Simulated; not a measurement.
# Os2Ga4, a composed functional: a self-consistent calculation at fixed positions

Program: an electronic-structure code (development build), plane waves with its own PAW datasets. The cell is strained, with displaced atoms. It was generated, and needn't be a real material.

## Input

Lengths are in Å, energies in eV and positions fractional. Keys for the starting density, mixing and convergence are left out.

```yaml
crystal:
  lattice:
    - [0.074662, 4.626036, 0.119843]
    - [-0.119801, -2.202441, 4.365586]
    - [4.15239, 2.37793, -0.017787]
  atoms:
    - { symbol: Os, position: [0.930162, 0.984156, 0.05801], spin: 2.0 }
    - { symbol: Os, position: [0.23919, 0.524811, 0.530954], spin: 2.0 }
    - { symbol: Ga, position: [0.704165, 0.988446, 0.65997] }
    - { symbol: Ga, position: [0.280213, 0.042019, 0.423218] }
    - { symbol: Ga, position: [0.539454, 0.490329, 0.919793] }
    - { symbol: Ga, position: [0.928075, 0.490556, 0.192003] }
kpoints:
  mp_grid: { grid: [3, 2, 3], shift: [0, 0, 0] }
magnetization:
  spin_polarized: true
scf:
  occupations: { method: fermi_dirac, width: 0.1378 }
hamiltonian:
  pseudopotentials: { kind: paw }
  xc:
    exchange: pbe
    correlation: pbe
    exx: { coeff: 0.405, omega: 0.314 }
basis:
  ecutwfc: 420
```

## Result

The hybrid ran on the mesh above. Its free energy and density were then corrected to a 5×4×5 mesh, by adding the change that a PBE run showed between the two meshes.

- Free energy: -37908.7273 eV per cell, -6318.1212 eV per atom (its zero depends on the PAW datasets)
- Valence electrons: 84
- k-points at the start of the run: 10
- Spin: collinear, with every site's spin moment under 0.01 μB

Electrons near each atom are the smooth valence density's integral over a sphere (radii in Å: Os 1.40, Ga 1.40). The spheres may overlap, only waves up to 11 Å⁻¹ are summed, and the values aren't ionic charges.

| Atom | Electrons |
|---|---|
| Os 1 | 15.11 |
| Os 2 | 15.12 |
| Ga 3 | 12.57 |
| Ga 4 | 12.68 |
| Ga 5 | 12.47 |
| Ga 6 | 12.52 |

Long-wave Fourier components of the smooth valence density, as its integral over the cell times exp(-iG·r), in electrons:

| h k l | d, Å | Re | Im |
|---|---|---|---|
| 0 1 0 | 4.419 | -0.26 | -0.17 |
| 0 0 1 | 4.111 | -2.54 | -2.71 |
| 1 0 1 | 3.747 | 0.47 | 4.43 |
| 1 0 0 | 3.711 | 5.20 | 0.38 |
| 1 -1 1 | 3.672 | 1.77 | -0.46 |
| 1 -1 0 | 3.540 | 6.54 | 6.93 |
| 0 1 -1 | 3.070 | -4.38 | -2.12 |
| 0 1 1 | 2.953 | -8.37 | 3.27 |
| 1 1 0 | 2.441 | 1.25 | 5.59 |
| 1 1 1 | 2.420 | 1.43 | 3.65 |
| 1 -2 1 | 2.360 | -9.04 | -1.04 |
| 1 -1 2 | 2.313 | 30.6 | 10.3 |
| 2 -1 1 | 2.310 | -1.50 | 4.21 |
| 1 0 2 | 2.305 | 8.69 | -27.2 |

This state isn't known to be the ground state.
